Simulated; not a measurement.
# H2S4, r2SCAN: a self-consistent calculation at fixed positions

Program: an electronic-structure code (development build), plane waves with its own PAW datasets. The cell is a known structure type with other elements put in, then strained and with its atoms displaced. It was generated, and needn't be a real material.

## Input

Lengths are in Å, energies in eV and positions fractional. Keys for the starting density, mixing and convergence are left out.

```yaml
crystal:
  lattice:
    - [1.477159, 2.584427, -0.025202]
    - [-1.474666, 2.582988, -0.005648]
    - [-0.07642, -0.069607, 11.742151]
  atoms:
    - { symbol: H, position: [0.353869, 0.349183, 0.248548] }
    - { symbol: H, position: [0.669562, 0.658804, 0.745668] }
    - { symbol: S, position: [0.31404, 0.362679, 0.618145] }
    - { symbol: S, position: [0.657887, 0.650431, 0.125719] }
    - { symbol: S, position: [0.350302, 0.34011, 0.876863] }
    - { symbol: S, position: [0.662681, 0.66852, 0.383347] }
kpoints:
  mp_grid: { grid: [7, 7, 2], shift: [0.0, 0.0, 0.5] }
magnetization:
  spin_polarized: false
scf:
  occupations: { method: fermi_dirac }
  lower_state_search: "off"
hamiltonian:
  pseudopotentials: { kind: paw }
  xc: r2scan
basis:
  ecutwfc: 500
```

## Result

- Free energy: -3646.5778 eV per cell, -607.7630 eV per atom (its zero depends on the PAW datasets)
- Energy extrapolated to zero smearing: -3646.5060 eV per cell
- Valence electrons: 26
- k-points at the start of the run: 49
- Spin: not polarised

Electrons near each atom are the smooth valence density's integral over a sphere (radii in Å: H 0.66, S 1.32). The spheres may overlap, only waves up to 11 Å⁻¹ are summed, and the values aren't ionic charges.

| Atom | Electrons |
|---|---|
| H 1 | 0.41 |
| H 2 | 0.41 |
| S 3 | 4.87 |
| S 4 | 4.87 |
| S 5 | 4.86 |
| S 6 | 4.86 |

Long-wave Fourier components of the smooth valence density, as its integral over the cell times exp(-iG·r), in electrons:

| h k l | d, Å | Re | Im |
|---|---|---|---|
| 0 0 1 | 11.741 | -0.36 | -0.03 |
| 0 0 2 | 5.870 | -0.68 | -0.07 |
| 0 0 3 | 3.914 | -0.67 | 0.06 |
| 0 0 4 | 2.935 | -8.37 | 0.33 |
| 1 1 0 | 2.584 | -3.33 | 0.07 |
| 1 0 0 | 2.564 | -4.16 | -0.04 |
| 0 1 0 | 2.562 | -4.55 | 0.15 |
| 1 1 -1 | 2.530 | 3.87 | 0.05 |
| 1 1 1 | 2.517 | -3.20 | -0.03 |
| 1 0 -1 | 2.514 | -3.55 | -0.09 |
| 0 1 1 | 2.506 | 3.23 | -0.33 |
| 0 1 -1 | 2.500 | -3.04 | -0.13 |
| 1 0 1 | 2.496 | 3.03 | 0.24 |
| 1 1 -2 | 2.375 | 0.33 | 0.04 |

This state isn't known to be the ground state.
